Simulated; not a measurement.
# Pb2Tl4Zr2S8, PBE: a self-consistent calculation at fixed positions

Program: an electronic-structure code (development build), plane waves with its own PAW datasets. The cell is a slab in vacuum. It was generated, and needn't be a real material.

## Input

Lengths are in Å, energies in eV and positions fractional. Keys for the starting density, mixing and convergence are left out.

```yaml
crystal:
  lattice:
    - [6.607237, 0.0, 0.0]
    - [2.533185, -8.224572, 0.0]
    - [0.0, 0.0, 23.14752508]
  atoms:
    - { symbol: Pb, position: [0.769957, 0.934147, 0.38574602] }
    - { symbol: Pb, position: [0.37313, 0.607623, 0.61086447] }
    - { symbol: Tl, position: [0.764427, 0.42615, 0.38360124] }
    - { symbol: Tl, position: [0.821747, 0.209638, 0.53661741] }
    - { symbol: Tl, position: [0.368731, 0.092915, 0.61321509] }
    - { symbol: Tl, position: [0.358113, 0.291418, 0.46490904] }
    - { symbol: Zr, position: [0.856278, 0.680076, 0.53557368] }
    - { symbol: Zr, position: [0.327948, 0.822432, 0.46165111] }
    - { symbol: S, position: [0.152881, 0.843663, 0.56322168] }
    - { symbol: S, position: [0.573314, 0.579719, 0.51327106] }
    - { symbol: S, position: [0.0654, 0.679148, 0.43676702] }
    - { symbol: S, position: [0.595158, 0.926191, 0.49263051] }
    - { symbol: S, position: [0.672311, 0.780008, 0.63279012] }
    - { symbol: S, position: [0.109682, 0.414143, 0.57218664] }
    - { symbol: S, position: [0.464182, 0.750184, 0.36720988] }
    - { symbol: S, position: [0.075764, 0.085809, 0.43177195] }
kpoints:
  mp_grid: { grid: [3, 3, 1], shift: [0.0, 0.5, 0.0] }
magnetization:
  spin_polarized: false
scf:
  occupations: { method: fermi_dirac }
  lower_state_search: "off"
hamiltonian:
  pseudopotentials: { kind: paw }
  xc: pbe
efield:
  axis: 3
  dipole_correction: true
basis:
  ecutwfc: 420
```

## Result

- Free energy: -85184.2906 eV per cell, -5324.0182 eV per atom (its zero depends on the PAW datasets)
- Energy extrapolated to zero smearing: -85184.2898 eV per cell
- Valence electrons: 152
- k-points at the start of the run: 5
- Spin: not polarised

Electrons near each atom are the smooth valence density's integral over a sphere (radii in Å: Pb 1.40, Tl 1.40, Zr 1.40, S 1.32). The spheres may overlap, only waves up to 11 Å⁻¹ are summed, and the values aren't ionic charges.

| Atom | Electrons |
|---|---|
| Pb 1 | 11.87 |
| Pb 2 | 12.06 |
| Tl 3 | 11.13 |
| Tl 4 | 11.17 |
| Tl 5 | 11.17 |
| Tl 6 | 11.17 |
| Zr 7 | 10.08 |
| Zr 8 | 10.33 |
| S 9 | 5.47 |
| S 10 | 5.57 |
| S 11 | 5.39 |
| S 12 | 5.56 |
| S 13 | 5.25 |
| S 14 | 5.29 |
| S 15 | 5.33 |
| S 16 | 5.32 |

Long-wave Fourier components of the smooth valence density, as its integral over the cell times exp(-iG·r), in electrons:

| h k l | d, Å | Re | Im |
|---|---|---|---|
| 0 0 1 | 23.148 | -130 | -0.11 |
| 0 0 2 | 11.574 | 75.1 | -0.33 |
| 0 1 0 | 8.225 | 2.90 | 17.7 |
| 0 1 1 | 7.750 | -2.82 | -16.5 |
| 0 1 -1 | 7.750 | -1.71 | -10.4 |
| 0 0 3 | 7.716 | -16.6 | 1.29 |
| 0 1 2 | 6.704 | 1.58 | 9.63 |
| 0 1 -2 | 6.704 | -0.01 | -2.09 |
| 1 0 0 | 6.314 | -14.0 | 3.18 |
| 1 0 1 | 6.092 | 23.9 | -6.98 |
| 1 0 -1 | 6.092 | -4.64 | 4.35 |
| 1 1 0 | 5.921 | -1.18 | -7.47 |
| 0 0 4 | 5.787 | -20.1 | -2.13 |
| 1 1 1 | 5.736 | -0.64 | 0.39 |

This state isn't known to be the ground state.
